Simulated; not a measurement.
# Rh2Sb4, PBE: a self-consistent calculation at fixed positions

Program: an electronic-structure code (development build), plane waves with its own PAW datasets. The cell is a crystal's, with a point defect. It was generated, and needn't be a real material.

## Input

Lengths are in Å, energies in eV and positions fractional. Keys for the starting density, mixing and convergence are left out.

```yaml
crystal:
  lattice:
    - [5.649397, -0.007603, 0.026493]
    - [-0.008754, 6.499836, -0.037401]
    - [0.014864, -0.018226, 3.12044]
  atoms:
    - { symbol: Rh, position: [0.035249, 0.980444, 0.019447] }
    - { symbol: Sb, position: [0.49294, 0.498291, 0.480618] }
    - { symbol: Sb, position: [0.154873, 0.382697, 0.010931] }
    - { symbol: Sb, position: [0.849217, 0.624759, 0.002683] }
    - { symbol: Sb, position: [0.638918, 0.122878, 0.494361] }
    - { symbol: Rh, position: [0.332555, 0.876603, 0.482193] }
kpoints:
  mp_grid: { grid: [3, 3, 6], shift: [0.0, 0.0, 0.0] }
magnetization:
  spin_polarized: false
scf:
  occupations: { method: gaussian, width: 0.1342 }
  lower_state_search: "off"
hamiltonian:
  pseudopotentials: { kind: paw }
  xc: pbe
basis:
  ecutwfc: 420
```

## Result

- Free energy: -38736.6489 eV per cell, -6456.1081 eV per atom (its zero depends on the PAW datasets)
- Energy extrapolated to zero smearing: -38736.6294 eV per cell
- Valence electrons: 94
- k-points at the start of the run: 28
- Spin: not polarised

Electrons near each atom are the smooth valence density's integral over a sphere (radii in Å: Rh 1.40, Sb 1.40). The spheres may overlap, only waves up to 11 Å⁻¹ are summed, and the values aren't ionic charges.

| Atom | Electrons |
|---|---|
| Rh 1 | 16.51 |
| Sb 2 | 13.73 |
| Sb 3 | 13.69 |
| Sb 4 | 13.65 |
| Sb 5 | 13.40 |
| Rh 6 | 16.61 |

Long-wave Fourier components of the smooth valence density, as its integral over the cell times exp(-iG·r), in electrons:

| h k l | d, Å | Re | Im |
|---|---|---|---|
| 0 1 0 | 6.500 | 3.47 | 3.77 |
| 1 0 0 | 5.649 | 0.87 | -7.22 |
| 1 -1 0 | 4.269 | 3.12 | -6.61 |
| 1 1 0 | 4.258 | 6.72 | -1.73 |
| 0 2 0 | 3.250 | 22.0 | 4.91 |
| 0 0 1 | 3.120 | 0.05 | -4.81 |
| 0 1 -1 | 2.826 | -7.53 | 1.15 |
| 2 0 0 | 2.825 | 5.22 | -2.91 |
| 1 -2 0 | 2.820 | -28.1 | -5.58 |
| 1 2 0 | 2.814 | 30.9 | -0.84 |
| 0 1 1 | 2.800 | -6.61 | -0.26 |
| 1 0 1 | 2.742 | 35.9 | 0.50 |
| 1 0 -1 | 2.720 | 38.4 | 0.18 |
| 2 -1 0 | 2.593 | 20.8 | -3.00 |

This state isn't known to be the ground state.
